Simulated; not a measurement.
# Fe2Yb4S8, PBE: a self-consistent calculation at fixed positions

Program: an electronic-structure code (development build), plane waves with its own PAW datasets. The cell matches entry 1536478 of the Crystallography Open Database, at 0.990 times its volume per atom.

## Input

Lengths are in Å, energies in eV and positions fractional. Keys for the starting density, mixing and convergence are left out.

```yaml
crystal:
  lattice:
    - [0.0, 5.400263, 5.400263]
    - [5.400263, 0.0, 5.400263]
    - [5.400263, 5.400263, 0.0]
  atoms:
    - { symbol: Fe, position: [0.0, 0.0, 0.0] }
    - { symbol: Fe, position: [0.25, 0.25, 0.25] }
    - { symbol: Yb, position: [0.625, 0.625, 0.625] }
    - { symbol: Yb, position: [0.125, 0.625, 0.625] }
    - { symbol: Yb, position: [0.625, 0.625, 0.125] }
    - { symbol: Yb, position: [0.625, 0.125, 0.625] }
    - { symbol: S, position: [0.377, 0.377, 0.377] }
    - { symbol: S, position: [0.381, 0.873, 0.873] }
    - { symbol: S, position: [0.377, 0.377, 0.869] }
    - { symbol: S, position: [0.873, 0.381, 0.873] }
    - { symbol: S, position: [0.869, 0.377, 0.377] }
    - { symbol: S, position: [0.873, 0.873, 0.873] }
    - { symbol: S, position: [0.377, 0.869, 0.377] }
    - { symbol: S, position: [0.873, 0.873, 0.381] }
kpoints:
  mp_grid: { grid: [3, 3, 3], shift: [0.0, 0.0, 0.0] }
magnetization:
  spin_polarized: false
scf:
  occupations: { method: fermi_dirac }
  lower_state_search: "off"
hamiltonian:
  pseudopotentials: { kind: paw }
  xc: pbe
basis:
  ecutwfc: 420
```

## Result

- Free energy: -71372.4381 eV per cell, -5098.0313 eV per atom (its zero depends on the PAW datasets)
- Energy extrapolated to zero smearing: -71371.9518 eV per cell
- Valence electrons: 176
- k-points at the start of the run: 4
- Spin: not polarised

Electrons near each atom are the smooth valence density's integral over a sphere (radii in Å: Fe 1.40, Yb 1.40, S 1.32). The spheres may overlap, only waves up to 11 Å⁻¹ are summed, and the values aren't ionic charges.

| Atom | Electrons |
|---|---|
| Fe 1 | 15.34 |
| Fe 2 | 15.34 |
| Yb 3 | 22.12 |
| Yb 4 | 22.12 |
| Yb 5 | 22.12 |
| Yb 6 | 22.12 |
| S 7 | 5.39 |
| S 8 | 5.39 |
| S 9 | 5.39 |
| S 10 | 5.39 |
| S 11 | 5.39 |
| S 12 | 5.39 |
| S 13 | 5.39 |
| S 14 | 5.39 |

Long-wave Fourier components of the smooth valence density, as its integral over the cell times exp(-iG·r), in electrons:

| h k l | d, Å | Re | Im |
|---|---|---|---|
| 0 1 0 | 6.236 | -16.3 | 16.3 |
| 1 0 0 | 6.236 | -16.3 | 16.3 |
| 1 1 1 | 6.236 | -16.3 | -16.3 |
| 0 0 1 | 6.236 | -16.3 | 16.3 |
| 0 1 -1 | 3.819 | 25.3 | 0.00 |
| 1 0 -1 | 3.819 | 25.3 | 0.00 |
| 1 1 2 | 3.819 | 25.3 | 0.00 |
| 1 2 1 | 3.819 | 25.3 | 0.00 |
| 1 -1 0 | 3.819 | 25.3 | 0.00 |
| 2 1 1 | 3.819 | 25.3 | 0.00 |
| 0 1 2 | 3.256 | 36.0 | 36.0 |
| 0 2 1 | 3.256 | 36.0 | 36.0 |
| 1 0 2 | 3.256 | 36.0 | 36.0 |
| 1 2 2 | 3.256 | 36.0 | -36.0 |

This state isn't known to be the ground state.
